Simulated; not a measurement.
# HfFeO2, r2SCAN: a self-consistent calculation at fixed positions

Program: an electronic-structure code (development build), plane waves with its own PAW datasets. The cell is a known structure type with other elements put in, at an estimated volume. It was generated, and needn't be a real material.

## Input

Lengths are in Å, energies in eV and positions fractional. Keys for the starting density, mixing and convergence are left out.

```yaml
crystal:
  lattice:
    - [3.7076, 0.0, 0.0]
    - [0.0, 3.7076, 0.0]
    - [0.0, 0.0, 3.228008]
  atoms:
    - { symbol: Hf, position: [0.5, 0.5, 0.5] }
    - { symbol: Fe, position: [0.0, 0.0, 0.0] }
    - { symbol: O, position: [0.5, 0.0, 0.0] }
    - { symbol: O, position: [0.0, 0.5, 0.0] }
kpoints:
  mp_grid: { grid: [5, 5, 6], shift: [0.5, 0.5, 0.0] }
magnetization:
  spin_polarized: false
scf:
  occupations: { method: fermi_dirac }
  lower_state_search: "off"
hamiltonian:
  pseudopotentials: { kind: paw }
  xc: r2scan
basis:
  ecutwfc: 500
```

## Result

- Free energy: -21356.9144 eV per cell, -5339.2286 eV per atom (its zero depends on the PAW datasets)
- Energy extrapolated to zero smearing: -21356.8700 eV per cell
- Valence electrons: 54
- k-points at the start of the run: 24
- Spin: not polarised

Electrons near each atom are the smooth valence density's integral over a sphere (radii in Å: Hf 1.40, Fe 1.40, O 0.95). The spheres may overlap, only waves up to 11 Å⁻¹ are summed, and the values aren't ionic charges.

| Atom | Electrons |
|---|---|
| Hf 1 | 23.76 |
| Fe 2 | 17.09 |
| O 3 | 5.82 |
| O 4 | 5.82 |

Long-wave Fourier components of the smooth valence density, as its integral over the cell times exp(-iG·r), in electrons:

| h k l | d, Å | Re | Im |
|---|---|---|---|
| 0 1 0 | 3.708 | -6.72 | 0.00 |
| 1 0 0 | 3.708 | -6.72 | 0.00 |
| 0 0 1 | 3.228 | 3.02 | 0.00 |
| 1 1 0 | 2.622 | 18.3 | 0.00 |
| 1 -1 0 | 2.622 | 18.3 | 0.00 |
| 0 1 1 | 2.435 | 24.7 | 0.00 |
| 0 1 -1 | 2.435 | 24.7 | 0.00 |
| 1 0 1 | 2.435 | 24.7 | 0.00 |
| 1 0 -1 | 2.435 | 24.7 | 0.00 |
| 1 1 1 | 2.035 | -10.0 | 0.00 |
| 1 1 -1 | 2.035 | -10.0 | 0.00 |
| 1 -1 1 | 2.035 | -10.0 | 0.00 |
| 1 -1 -1 | 2.035 | -10.0 | 0.00 |
| 0 2 0 | 1.854 | 24.4 | 0.00 |

This state isn't known to be the ground state.
